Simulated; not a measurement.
# NdRh2Ge2, PBE: a self-consistent calculation at fixed positions

Program: an electronic-structure code (development build), plane waves with its own PAW datasets. The cell is strained, with displaced atoms. It was generated, and needn't be a real material.

## Input

Lengths are in Å, energies in eV and positions fractional. Keys for the starting density, mixing and convergence are left out.

```yaml
crystal:
  lattice:
    - [-0.059447, 4.007263, -0.048865]
    - [4.055097, -0.059447, -0.000564]
    - [1.998528, 2.034874, -5.135721]
  atoms:
    - { symbol: Nd, position: [0.98964, 0.987667, 0.023566] }
    - { symbol: Rh, position: [0.69355, 0.270736, 0.486487] }
    - { symbol: Rh, position: [0.235466, 0.720581, 0.536261] }
    - { symbol: Ge, position: [0.350867, 0.384363, 0.269755] }
    - { symbol: Ge, position: [0.594429, 0.65923, 0.752594] }
kpoints:
  mp_grid: { grid: [5, 5, 4], shift: [0.0, 0.5, 0.0] }
magnetization:
  spin_polarized: false
scf:
  occupations: { method: fermi_dirac }
  lower_state_search: "off"
hamiltonian:
  pseudopotentials: { kind: paw }
  xc: pbe
basis:
  ecutwfc: 420
```

## Result

- Free energy: -28728.0072 eV per cell, -5745.6014 eV per atom (its zero depends on the PAW datasets)
- Energy extrapolated to zero smearing: -28727.7047 eV per cell
- Valence electrons: 76
- k-points at the start of the run: 51
- Spin: not polarised

Electrons near each atom are the smooth valence density's integral over a sphere (radii in Å: Nd 1.40, Rh 1.40, Ge 1.40). The spheres may overlap, only waves up to 11 Å⁻¹ are summed, and the values aren't ionic charges.

| Atom | Electrons |
|---|---|
| Nd 1 | 11.62 |
| Rh 2 | 16.81 |
| Rh 3 | 16.77 |
| Ge 4 | 13.80 |
| Ge 5 | 13.70 |

Long-wave Fourier components of the smooth valence density, as its integral over the cell times exp(-iG·r), in electrons:

| h k l | d, Å | Re | Im |
|---|---|---|---|
| 0 0 1 | 5.110 | -19.3 | 0.58 |
| 0 1 1 | 3.769 | -7.01 | 2.66 |
| 0 1 0 | 3.767 | -9.59 | 2.48 |
| 1 0 1 | 3.760 | 1.37 | -1.06 |
| 1 0 0 | 3.699 | -10.3 | -2.87 |
| 1 -1 0 | 2.892 | 4.58 | 1.78 |
| 1 1 1 | 2.808 | 4.76 | -4.29 |
| 1 0 2 | 2.626 | 11.2 | -1.47 |
| 0 1 2 | 2.609 | 20.6 | -5.03 |
| 0 1 -1 | 2.607 | 25.1 | 0.84 |
| 1 0 -1 | 2.564 | 17.1 | 4.02 |
| 0 0 2 | 2.555 | 4.81 | -1.52 |
| 1 -1 1 | 2.535 | 18.7 | 0.59 |
| 1 -1 -1 | 2.499 | 22.8 | 5.65 |

This state isn't known to be the ground state.
